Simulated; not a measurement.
# BiCm, PBE: a self-consistent calculation at fixed positions

Program: an electronic-structure code (development build), plane waves with its own PAW datasets. The cell matches entry 1527406 of the Crystallography Open Database, at 1.012 times its volume per atom.

## Input

Lengths are in Å, energies in eV and positions fractional. Keys for the starting density, mixing and convergence are left out.

```yaml
crystal:
  lattice:
    - [0.0, 3.176765, 3.176765]
    - [3.176765, 0.0, 3.176765]
    - [3.176765, 3.176765, 0.0]
  atoms:
    - { symbol: Bi, position: [0.0, 0.0, 0.0] }
    - { symbol: Cm, position: [0.5, 0.5, 0.5] }
kpoints:
  mp_grid: { grid: [5, 5, 5], shift: [0.0, 0.0, 0.0] }
magnetization:
  spin_polarized: false
scf:
  occupations: { method: fermi_dirac }
  lower_state_search: "off"
hamiltonian:
  pseudopotentials: { kind: paw }
  xc: pbe
basis:
  ecutwfc: 420
```

## Result

- Free energy: -28587.5345 eV per cell, -14293.7672 eV per atom (its zero depends on the PAW datasets)
- Energy extrapolated to zero smearing: -28587.1565 eV per cell
- Valence electrons: 33
- k-points at the start of the run: 10
- Spin: not polarised

Electrons near each atom are the smooth valence density's integral over a sphere (radii in Å: Bi 1.40, Cm 1.40). The spheres may overlap, only waves up to 11 Å⁻¹ are summed, and the values aren't ionic charges.

| Atom | Electrons |
|---|---|
| Bi 1 | 13.04 |
| Cm 2 | 15.45 |

Long-wave Fourier components of the smooth valence density, as its integral over the cell times exp(-iG·r), in electrons:

| h k l | d, Å | Re | Im |
|---|---|---|---|
| 0 0 1 | 3.668 | -1.88 | 0.00 |
| 0 1 0 | 3.668 | -1.88 | 0.00 |
| 1 0 0 | 3.668 | -1.88 | 0.00 |
| 1 1 1 | 3.668 | -1.88 | 0.00 |
| 0 1 1 | 3.177 | 18.5 | 0.00 |
| 1 0 1 | 3.177 | 18.5 | 0.00 |
| 1 1 0 | 3.177 | 18.5 | 0.00 |
| 0 1 -1 | 2.246 | 12.0 | 0.00 |
| 1 0 -1 | 2.246 | 12.0 | 0.00 |
| 1 1 2 | 2.246 | 12.0 | 0.00 |
| 1 2 1 | 2.246 | 12.0 | 0.00 |
| 1 -1 0 | 2.246 | 12.0 | 0.00 |
| 2 1 1 | 2.246 | 12.0 | 0.00 |
| 0 1 2 | 1.916 | -1.18 | 0.00 |

This state isn't known to be the ground state.
